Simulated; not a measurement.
# Ni2O10P2, a composed functional: a self-consistent calculation at fixed positions

Program: an electronic-structure code (development build), plane waves with its own PAW datasets. The cell is a known structure type with other elements put in, at an estimated volume. It was generated, and needn't be a real material.

## Input

Lengths are in Å, energies in eV and positions fractional. Keys for the starting density, mixing and convergence are left out.

```yaml
crystal:
  lattice:
    - [6.26518102, 0.0, 0.0]
    - [0.0, 6.26518102, 0.0]
    - [0.0, 0.0, 4.02181531]
  atoms:
    - { symbol: Ni, position: [0.25, 0.25, 0.7818] }
    - { symbol: Ni, position: [0.75, 0.75, 0.2182] }
    - { symbol: O, position: [0.25, 0.25, 0.2058] }
    - { symbol: O, position: [0.75, 0.75, 0.7942] }
    - { symbol: P, position: [0.25, 0.75, 0.5] }
    - { symbol: P, position: [0.75, 0.25, 0.5] }
    - { symbol: O, position: [0.7694, 0.4443, 0.2866] }
    - { symbol: O, position: [0.0557, 0.7694, 0.2866] }
    - { symbol: O, position: [0.7306, 0.0557, 0.2866] }
    - { symbol: O, position: [0.4443, 0.7306, 0.2866] }
    - { symbol: O, position: [0.2306, 0.5557, 0.7134] }
    - { symbol: O, position: [0.9443, 0.2306, 0.7134] }
    - { symbol: O, position: [0.2694, 0.9443, 0.7134] }
    - { symbol: O, position: [0.5557, 0.2694, 0.7134] }
kpoints:
  mp_grid: { grid: [3, 3, 5], shift: [0.5, 0.5, 0.5] }
magnetization:
  spin_polarized: false
scf:
  occupations: { method: fermi_dirac }
  lower_state_search: "off"
hamiltonian:
  pseudopotentials: { kind: paw }
  xc: { exchange: r2scan, correlation: pbesol }
basis:
  ecutwfc: 500
```

## Result

- Free energy: -18908.8212 eV per cell, -1350.6301 eV per atom (its zero depends on the PAW datasets)
- Energy extrapolated to zero smearing: -18908.5136 eV per cell
- Valence electrons: 106
- k-points at the start of the run: 9
- Spin: not polarised

Electrons near each atom are the smooth valence density's integral over a sphere (radii in Å: Ni 1.38, O 0.95, P 1.39). The spheres may overlap, only waves up to 11 Å⁻¹ are summed, and the values aren't ionic charges.

| Atom | Electrons |
|---|---|
| Ni 1 | 18.33 |
| Ni 2 | 18.33 |
| O 3 | 5.49 |
| O 4 | 5.49 |
| P 5 | 10.62 |
| P 6 | 10.62 |
| O 7 | 5.91 |
| O 8 | 5.91 |
| O 9 | 5.91 |
| O 10 | 5.91 |
| O 11 | 5.91 |
| O 12 | 5.91 |
| O 13 | 5.91 |
| O 14 | 5.91 |

Long-wave Fourier components of the smooth valence density, as its integral over the cell times exp(-iG·r), in electrons:

| h k l | d, Å | Re | Im |
|---|---|---|---|
| 1 1 0 | 4.430 | -20.9 | 0.00 |
| 1 -1 0 | 4.430 | 20.9 | 0.00 |
| 0 0 1 | 4.022 | -5.43 | 0.00 |
| 0 1 1 | 3.385 | 30.3 | 0.00 |
| 0 1 -1 | 3.385 | -30.3 | 0.00 |
| 1 0 1 | 3.385 | 30.3 | 0.00 |
| 1 0 -1 | 3.385 | -30.3 | 0.00 |
| 0 2 0 | 3.133 | -42.8 | 0.00 |
| 2 0 0 | 3.133 | -42.8 | 0.00 |
| 1 1 1 | 2.978 | -13.4 | 0.00 |
| 1 1 -1 | 2.978 | -13.4 | 0.00 |
| 1 -1 1 | 2.978 | 13.4 | 0.00 |
| 1 -1 -1 | 2.978 | 13.4 | 0.00 |
| 0 2 1 | 2.471 | -4.42 | 0.00 |

This state isn't known to be the ground state.
